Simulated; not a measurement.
# Ti4Si4Ho2, PBE +U: a self-consistent calculation at fixed positions

Program: an electronic-structure code (development build), plane waves with its own PAW datasets. The cell is a known structure type with other elements put in, at an estimated volume. It was generated, and needn't be a real material.

## Input

Lengths are in Å, energies in eV and positions fractional. Keys for the starting density, mixing and convergence are left out.

```yaml
crystal:
  lattice:
    - [3.99357201, 3.99357201, 0.0]
    - [-3.99357201, 3.99357201, 0.0]
    - [1.9967865, 1.9967865, -4.90482314]
  atoms:
    - { symbol: Ti, position: [0.0, 0.75, 0.5], spin: 1.0 }
    - { symbol: Ti, position: [0.5, 0.25, 0.5], spin: -1.0 }
    - { symbol: Ti, position: [0.0, 0.25, 0.5], spin: 1.0 }
    - { symbol: Ti, position: [0.5, 0.75, 0.5], spin: -1.0 }
    - { symbol: Si, position: [0.375, 0.0, 0.25] }
    - { symbol: Si, position: [0.875, 0.5, 0.25] }
    - { symbol: Si, position: [0.125, 0.5, 0.75] }
    - { symbol: Si, position: [0.625, 0.0, 0.75] }
    - { symbol: Ho, position: [0.0, 0.0, 0.0], spin: 4.0 }
    - { symbol: Ho, position: [0.5, 0.5, 0.0], spin: -4.0 }
kpoints:
  mp_grid: { grid: [4, 3, 4], shift: [0.0, 0.0, 0.0] }
magnetization:
  spin_polarized: true
scf:
  occupations: { method: fermi_dirac }
hamiltonian:
  pseudopotentials: { kind: paw }
  xc: pbe
  hubbard:
    projectors: all-electron-ortho-atomic
    sites:
      - { species: Ho, l: f, u_eff: 4.09 }
      - { species: Ti, l: d, u_eff: 3.65 }
basis:
  ecutwfc: 420
```

## Result

- Free energy: -35166.6442 eV per cell, -3516.6644 eV per atom (its zero depends on the PAW datasets)
- Energy extrapolated to zero smearing: -35166.5716 eV per cell
- Valence electrons: 106
- k-points at the start of the run: 26 (the crystal's symmetry wasn't imposed)
- Spin: collinear
- Total spin moment of the cell: about -1.2 μB

Electrons near each atom are the smooth valence density's integral over a sphere (radii in Å: Ti 1.40, Si 1.40, Ho 1.40). The spheres may overlap, only waves up to 11 Å⁻¹ are summed, and the values aren't ionic charges. The spin moments are the program's own, from other spheres that don't overlap.

| Atom | Electrons | Spin moment, μB |
|---|---|---|
| Ti 1 | 11.53 | -0.38 |
| Ti 2 | 11.54 | -0.17 |
| Ti 3 | 11.54 | 0.70 |
| Ti 4 | 11.55 | -0.87 |
| Si 5 | 4.10 | 0.01 |
| Si 6 | 4.10 | 0.00 |
| Si 7 | 4.10 | 0.00 |
| Si 8 | 4.10 | 0.01 |
| Ho 9 | 18.89 | 4.00 |
| Ho 10 | 18.89 | -4.03 |

Long-wave Fourier components of the smooth valence density, as its integral over the cell times exp(-iG·r), in electrons:

| h k l | d, Å | Re | Im |
|---|---|---|---|
| 0 0 1 | 4.905 | -4.59 | 0.00 |
| 1 1 1 | 3.699 | 25.4 | 0.02 |
| 1 -1 1 | 3.699 | 25.4 | -0.02 |
| 1 1 0 | 3.699 | 25.4 | -0.03 |
| 1 -1 0 | 3.699 | 25.4 | 0.03 |
| 1 0 2 | 2.830 | 0.03 | 0.00 |
| 1 0 -1 | 2.830 | -0.03 | 0.00 |
| 0 2 0 | 2.824 | 1.77 | 0.00 |
| 2 0 1 | 2.824 | 1.74 | 0.00 |
| 1 1 2 | 2.530 | 25.3 | 0.02 |
| 1 -1 2 | 2.530 | 25.4 | -0.02 |
| 1 1 -1 | 2.530 | 25.3 | -0.02 |
| 1 -1 -1 | 2.530 | 25.3 | 0.02 |
| 2 1 1 | 2.526 | 0.00 | -0.05 |

This state isn't known to be the ground state. An open f shell has many self-consistent states, and a run often ends in a higher one.
